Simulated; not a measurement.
# PbVO3, PBE0: a self-consistent calculation at fixed positions

Program: an electronic-structure code (development build), plane waves with its own PAW datasets. The cell is strained, with displaced atoms. It was generated, and needn't be a real material.

## Input

Lengths are in Å, energies in eV and positions fractional. Keys for the starting density, mixing and convergence are left out.

```yaml
crystal:
  lattice:
    - [3.851039, 0.008486, 0.019236]
    - [0.008486, 3.896796, 0.02402]
    - [0.023738, 0.029642, 4.80382]
  atoms:
    - { symbol: Pb, position: [0.976186, 0.004222, 0.971707] }
    - { symbol: V, position: [0.515285, 0.501597, 0.551644] }
    - { symbol: O, position: [0.496675, 0.511301, 0.204166] }
    - { symbol: O, position: [0.485934, 0.009821, 0.745324] }
    - { symbol: O, position: [0.022921, 0.476716, 0.689767] }
kpoints:
  mp_grid: { grid: [3, 3, 3], shift: [0, 0, 0] }
magnetization:
  spin_polarized: false
scf:
  occupations: { method: fermi_dirac, width: 0.0302 }
hamiltonian:
  pseudopotentials: { kind: paw }
  xc: pbe0
basis:
  ecutwfc: 420
```

## Result

The hybrid ran on the mesh above. Its free energy and density were then corrected to a 5×5×4 mesh, by adding the change that a PBE run showed between the two meshes.

- Free energy: -16520.6451 eV per cell, -3304.1290 eV per atom (its zero depends on the PAW datasets)
- Valence electrons: 45
- k-points at the start of the run: 14
- Spin: not polarised

Electrons near each atom are the smooth valence density's integral over a sphere (radii in Å: Pb 1.40, V 1.40, O 0.95). The spheres may overlap, only waves up to 11 Å⁻¹ are summed, and the values aren't ionic charges.

| Atom | Electrons |
|---|---|
| Pb 1 | 12.01 |
| V 2 | 12.93 |
| O 3 | 5.69 |
| O 4 | 5.72 |
| O 5 | 5.70 |

Long-wave Fourier components of the smooth valence density, as its integral over the cell times exp(-iG·r), in electrons:

| h k l | d, Å | Re | Im |
|---|---|---|---|
| 0 0 1 | 4.803 | -0.18 | 10.4 |
| 0 1 0 | 3.897 | -5.18 | -0.84 |
| 1 0 0 | 3.851 | -5.34 | 0.96 |
| 0 1 1 | 3.045 | 16.8 | 3.47 |
| 1 0 1 | 3.019 | 12.8 | 3.22 |
| 0 1 -1 | 3.008 | 14.2 | -3.25 |
| 1 0 -1 | 2.990 | 11.7 | -2.02 |
| 1 1 0 | 2.745 | 10.0 | -0.28 |
| 1 -1 0 | 2.733 | 10.1 | 1.49 |
| 0 0 2 | 2.402 | 1.23 | -7.13 |
| 1 1 1 | 2.400 | 1.77 | -6.45 |
| 1 -1 -1 | 2.377 | 1.69 | 8.78 |
| 1 -1 1 | 2.374 | 1.47 | -6.29 |
| 1 1 -1 | 2.367 | 1.64 | 9.03 |

This state isn't known to be the ground state.
